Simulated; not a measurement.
# Ge2Ag2Ba, PBE: a self-consistent calculation at fixed positions

Program: an electronic-structure code (development build), plane waves with its own PAW datasets. The cell is strained, with displaced atoms. It was generated, and needn't be a real material.

## Input

Lengths are in Å, energies in eV and positions fractional. Keys for the starting density, mixing and convergence are left out.

```yaml
crystal:
  lattice:
    - [0.009504, 4.553841, 0.008243]
    - [4.408288, 0.009504, -0.009886]
    - [2.220433, 2.272053, -5.361804]
  atoms:
    - { symbol: Ge, position: [0.37741, 0.378175, 0.239298] }
    - { symbol: Ge, position: [0.62805, 0.618634, 0.748453] }
    - { symbol: Ag, position: [0.75143, 0.249696, 0.503643] }
    - { symbol: Ag, position: [0.252411, 0.732717, 0.502724] }
    - { symbol: Ba, position: [0.993347, 0.997595, 0.008012] }
kpoints:
  mp_grid: { grid: [4, 5, 4], shift: [0.0, 0.0, 0.0] }
magnetization:
  spin_polarized: false
scf:
  occupations: { method: fermi_dirac }
  lower_state_search: "off"
hamiltonian:
  pseudopotentials: { kind: paw }
  xc: pbe
basis:
  ecutwfc: 420
```

## Result

- Free energy: -29722.1084 eV per cell, -5944.4217 eV per atom (its zero depends on the PAW datasets)
- Energy extrapolated to zero smearing: -29722.0757 eV per cell
- Valence electrons: 76
- k-points at the start of the run: 42
- Spin: not polarised

Electrons near each atom are the smooth valence density's integral over a sphere (radii in Å: Ge 1.40, Ag 1.40, Ba 1.40). The spheres may overlap, only waves up to 11 Å⁻¹ are summed, and the values aren't ionic charges.

| Atom | Electrons |
|---|---|
| Ge 1 | 12.98 |
| Ge 2 | 13.02 |
| Ag 3 | 18.22 |
| Ag 4 | 18.22 |
| Ba 5 | 7.39 |

Long-wave Fourier components of the smooth valence density, as its integral over the cell times exp(-iG·r), in electrons:

| h k l | d, Å | Re | Im |
|---|---|---|---|
| 0 0 1 | 5.361 | -25.5 | 0.34 |
| 1 0 0 | 4.197 | -10.6 | 0.51 |
| 1 0 1 | 4.186 | -11.0 | -0.40 |
| 0 1 1 | 4.083 | -8.79 | -0.90 |
| 0 1 0 | 4.071 | -12.6 | -0.17 |
| 1 1 1 | 3.174 | -2.52 | 0.04 |
| 1 -1 0 | 3.161 | -2.48 | 1.32 |
| 1 0 -1 | 2.816 | 15.9 | -0.43 |
| 1 0 2 | 2.807 | 15.3 | 0.56 |
| 0 1 2 | 2.782 | 14.1 | 0.83 |
| 0 1 -1 | 2.770 | 16.3 | -0.07 |
| 1 1 2 | 2.732 | 26.8 | -0.01 |
| 1 1 0 | 2.731 | 26.7 | 1.16 |
| 1 -1 -1 | 2.729 | 26.1 | -0.89 |

This state isn't known to be the ground state.
